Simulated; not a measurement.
# PbO3Mn, r2SCAN: a self-consistent calculation at fixed positions

Program: an electronic-structure code (development build), plane waves with its own PAW datasets. The cell is a known structure type with other elements put in, at an estimated volume. It was generated, and needn't be a real material.

## Input

Lengths are in Å, energies in eV and positions fractional. Keys for the starting density, mixing and convergence are left out.

```yaml
crystal:
  lattice:
    - [2.92362269, 2.92709759, 0.0]
    - [2.92362269, -2.92709759, 0.0]
    - [0.0, 0.0, -4.1039918]
  atoms:
    - { symbol: Pb, position: [0.0, 0.0, 0.0] }
    - { symbol: O, position: [0.482, 0.038, 0.5] }
    - { symbol: O, position: [0.962, 0.518, 0.5] }
    - { symbol: O, position: [0.48, 0.52, 0.0] }
    - { symbol: Mn, position: [0.469, 0.531, 0.5] }
kpoints:
  mp_grid: { grid: [4, 4, 5], shift: [0.5, 0.5, 0.5] }
magnetization:
  spin_polarized: false
scf:
  occupations: { method: fermi_dirac }
  lower_state_search: "off"
hamiltonian:
  pseudopotentials: { kind: paw }
  xc: r2scan
basis:
  ecutwfc: 500
```

## Result

- Free energy: -17527.5180 eV per cell, -3505.5036 eV per atom (its zero depends on the PAW datasets)
- Energy extrapolated to zero smearing: -17527.3964 eV per cell
- Valence electrons: 47
- k-points at the start of the run: 18
- Spin: not polarised

Electrons near each atom are the smooth valence density's integral over a sphere (radii in Å: Pb 1.40, O 0.95, Mn 1.40). The spheres may overlap, only waves up to 11 Å⁻¹ are summed, and the values aren't ionic charges.

| Atom | Electrons |
|---|---|
| Pb 1 | 11.65 |
| O 2 | 5.54 |
| O 3 | 5.54 |
| O 4 | 5.55 |
| Mn 5 | 14.54 |

Long-wave Fourier components of the smooth valence density, as its integral over the cell times exp(-iG·r), in electrons:

| h k l | d, Å | Re | Im |
|---|---|---|---|
| 0 1 0 | 4.137 | -7.36 | 2.30 |
| 1 0 0 | 4.137 | -7.36 | -2.30 |
| 0 0 1 | 4.104 | -7.51 | 0.00 |
| 1 -1 0 | 2.927 | 12.5 | 1.87 |
| 1 1 0 | 2.924 | 12.9 | 0.00 |
| 0 1 1 | 2.914 | 12.7 | -0.84 |
| 0 1 -1 | 2.914 | 12.7 | -0.84 |
| 1 0 1 | 2.914 | 12.7 | 0.84 |
| 1 0 -1 | 2.914 | 12.7 | 0.84 |
| 1 -1 1 | 2.383 | 8.13 | 0.17 |
| 1 -1 -1 | 2.383 | 8.13 | 0.17 |
| 1 1 1 | 2.381 | 7.98 | 0.00 |
| 1 1 -1 | 2.381 | 7.98 | 0.00 |
| 0 2 0 | 2.068 | 20.5 | -5.83 |

This state isn't known to be the ground state.
